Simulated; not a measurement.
# Pt2Sc2O4, a composed functional: a self-consistent calculation at fixed positions

Program: an electronic-structure code (development build), plane waves with its own PAW datasets. The cell is a known structure type with other elements put in, then strained and with its atoms displaced. It was generated, and needn't be a real material.

## Input

Lengths are in Å, energies in eV and positions fractional. Keys for the starting density, mixing and convergence are left out.

```yaml
crystal:
  lattice:
    - [1.567416, 2.715435, -0.000275]
    - [-1.567627, 2.715557, -0.000527]
    - [0.000959, -0.001766, 11.94773]
  atoms:
    - { symbol: Pt, position: [0.297798, 0.342359, 0.259527] }
    - { symbol: Pt, position: [0.62935, 0.674281, 0.754574] }
    - { symbol: Sc, position: [0.022275, 0.012193, 0.003227] }
    - { symbol: Sc, position: [0.007607, 0.980397, 0.50477] }
    - { symbol: O, position: [0.312041, 0.360916, 0.086178] }
    - { symbol: O, position: [0.642376, 0.656661, 0.590228] }
    - { symbol: O, position: [0.363642, 0.325844, 0.427465] }
    - { symbol: O, position: [0.653661, 0.660109, 0.924896] }
kpoints:
  mp_grid: { grid: [7, 7, 2], shift: [0.0, 0.0, 0.0] }
magnetization:
  spin_polarized: false
scf:
  occupations: { method: fermi_dirac }
  lower_state_search: "off"
hamiltonian:
  pseudopotentials: { kind: paw }
  xc: { exchange: r2scan, correlation: pbe }
basis:
  ecutwfc: 500
```

## Result

- Free energy: -31633.6893 eV per cell, -3954.2112 eV per atom (its zero depends on the PAW datasets)
- Energy extrapolated to zero smearing: -31633.6522 eV per cell
- Valence electrons: 82
- k-points at the start of the run: 50
- Spin: not polarised

Electrons near each atom are the smooth valence density's integral over a sphere (radii in Å: Pt 1.40, Sc 1.40, O 0.95). The spheres may overlap, only waves up to 11 Å⁻¹ are summed, and the values aren't ionic charges.

| Atom | Electrons |
|---|---|
| Pt 1 | 16.85 |
| Pt 2 | 16.94 |
| Sc 3 | 10.43 |
| Sc 4 | 10.37 |
| O 5 | 5.84 |
| O 6 | 5.88 |
| O 7 | 5.88 |
| O 8 | 5.88 |

Long-wave Fourier components of the smooth valence density, as its integral over the cell times exp(-iG·r), in electrons:

| h k l | d, Å | Re | Im |
|---|---|---|---|
| 0 0 1 | 11.948 | -0.49 | 0.34 |
| 0 0 2 | 5.974 | -1.07 | 0.76 |
| 0 0 3 | 3.983 | 1.41 | 0.08 |
| 0 0 4 | 2.987 | 26.2 | -3.70 |
| 1 1 0 | 2.716 | -4.50 | -2.75 |
| 0 1 0 | 2.715 | -7.59 | 0.88 |
| 1 0 0 | 2.715 | -7.55 | -3.64 |
| 1 1 -1 | 2.648 | -24.1 | -5.93 |
| 0 1 -1 | 2.648 | 22.6 | -0.47 |
| 1 1 1 | 2.648 | 23.1 | 0.48 |
| 0 1 1 | 2.648 | -23.4 | 1.26 |
| 1 0 -1 | 2.648 | 23.6 | 4.18 |
| 1 0 1 | 2.647 | -21.4 | -4.05 |
| 1 1 -2 | 2.472 | 16.3 | 2.01 |

This state isn't known to be the ground state.
